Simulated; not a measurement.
# Bi4Na4F24, PBE: a self-consistent calculation at fixed positions

Program: an electronic-structure code (development build), plane waves with its own PAW datasets. The cell is strained, with displaced atoms. It was generated, and needn't be a real material.

## Input

Lengths are in Å, energies in eV and positions fractional. Keys for the starting density, mixing and convergence are left out.

```yaml
crystal:
  lattice:
    - [8.168132, 4.730469, -0.012373]
    - [-0.00183, 6.29726, 5.045368]
    - [5.425177, -3.131782, 5.022345]
  atoms:
    - { symbol: Bi, position: [0.99378, 0.010659, 0.010212] }
    - { symbol: Bi, position: [0.009808, 0.482959, 0.476713] }
    - { symbol: Bi, position: [0.519894, 0.221011, 0.743757] }
    - { symbol: Bi, position: [0.502554, 0.72934, 0.279427] }
    - { symbol: Na, position: [0.973359, 0.009024, 0.505625] }
    - { symbol: Na, position: [0.018234, 0.473538, 0.99052] }
    - { symbol: Na, position: [0.504122, 0.253447, 0.221358] }
    - { symbol: Na, position: [0.503738, 0.747399, 0.754313] }
    - { symbol: F, position: [0.064452, 0.059781, 0.197994] }
    - { symbol: F, position: [0.095946, 0.562867, 0.659049] }
    - { symbol: F, position: [0.587247, 0.321103, 0.934954] }
    - { symbol: F, position: [0.576446, 0.844981, 0.415533] }
    - { symbol: F, position: [0.390708, 0.999361, 0.227627] }
    - { symbol: F, position: [0.42419, 0.529792, 0.700373] }
    - { symbol: F, position: [0.889346, 0.263686, 0.005045] }
    - { symbol: F, position: [0.868424, 0.766967, 0.502074] }
    - { symbol: F, position: [0.277168, 0.305354, 0.973404] }
    - { symbol: F, position: [0.291126, 0.760987, 0.449094] }
    - { symbol: F, position: [0.793101, 0.025775, 0.21594] }
    - { symbol: F, position: [0.789203, 0.537945, 0.713675] }
    - { symbol: F, position: [0.447499, 0.1712, 0.553095] }
    - { symbol: F, position: [0.416143, 0.675714, 0.060038] }
    - { symbol: F, position: [0.904967, 0.43058, 0.330592] }
    - { symbol: F, position: [0.910121, 0.93452, 0.820679] }
    - { symbol: F, position: [0.135693, 0.221211, 0.502891] }
    - { symbol: F, position: [0.073203, 0.721306, 0.038358] }
    - { symbol: F, position: [0.605895, 0.492972, 0.293447] }
    - { symbol: F, position: [0.604676, 0.987531, 0.760861] }
    - { symbol: F, position: [0.212722, 0.462912, 0.280357] }
    - { symbol: F, position: [0.210374, 0.960255, 0.773471] }
    - { symbol: F, position: [0.711156, 0.21128, 0.551805] }
    - { symbol: F, position: [0.709897, 0.702231, 0.023779] }
kpoints:
  mp_grid: { grid: [3, 3, 3], shift: [0.0, 0.0, 0.0] }
magnetization:
  spin_polarized: false
scf:
  occupations: { method: methfessel_paxton, width: 0.2291 }
  lower_state_search: "off"
hamiltonian:
  pseudopotentials: { kind: paw }
  xc: pbe
basis:
  ecutwfc: 420
```

## Result

- Free energy: -74927.9180 eV per cell, -2341.4974 eV per atom (its zero depends on the PAW datasets)
- Energy extrapolated to zero smearing: -74927.9181 eV per cell
- Valence electrons: 264
- k-points at the start of the run: 14
- Spin: not polarised

Electrons near each atom are the smooth valence density's integral over a sphere (radii in Å: Bi 1.40, Na 1.40, F 0.96). The spheres may overlap, only waves up to 11 Å⁻¹ are summed, and the values aren't ionic charges.

| Atom | Electrons |
|---|---|
| Bi 1 | 13.23 |
| Bi 2 | 13.17 |
| Bi 3 | 13.62 |
| Bi 4 | 13.61 |
| Na 5 | 8.21 |
| Na 6 | 8.23 |
| Na 7 | 8.19 |
| Na 8 | 8.21 |
| F 9 | 6.70 |
| F 10 | 6.61 |
| F 11 | 6.62 |
| F 12 | 6.70 |
| F 13 | 6.65 |
| F 14 | 6.59 |
| F 15 | 6.74 |
| F 16 | 6.64 |
| F 17 | 6.62 |
| F 18 | 6.76 |
| F 19 | 6.72 |
| F 20 | 6.63 |
| F 21 | 6.67 |
| F 22 | 6.61 |
| F 23 | 6.70 |
| F 24 | 6.62 |
| F 25 | 6.67 |
| F 26 | 6.62 |
| F 27 | 6.82 |
| F 28 | 6.85 |
| F 29 | 6.73 |
| F 30 | 6.62 |
| F 31 | 6.80 |
| F 32 | 6.61 |

Long-wave Fourier components of the smooth valence density, as the integral over the cell of the density times exp(-iG·r), in electrons:

| h k l | d, Å | Re | Im |
|---|---|---|---|
| 1 0 0 | 8.015 | -2.18 | 6.29 |
| 0 1 0 | 7.408 | -0.38 | -1.67 |
| 0 0 1 | 7.377 | -5.01 | -4.46 |
| 1 1 0 | 6.949 | 1.69 | 0.96 |
| 1 0 1 | 6.923 | -0.11 | -3.95 |
| 1 1 1 | 5.892 | -0.79 | 0.05 |
| 0 1 -1 | 5.440 | 0.34 | -6.34 |
| 0 1 1 | 5.038 | 12.6 | 0.94 |
| 1 -1 0 | 4.619 | -0.57 | 9.04 |
| 1 0 -1 | 4.612 | 8.98 | 4.12 |
| 2 1 1 | 4.502 | 41.0 | -2.16 |
| 1 1 -1 | 4.501 | 42.5 | 2.38 |
| 1 -1 1 | 4.501 | 40.2 | -4.90 |
| 2 1 0 | 4.290 | -4.12 | 5.37 |

This state isn't known to be the ground state.
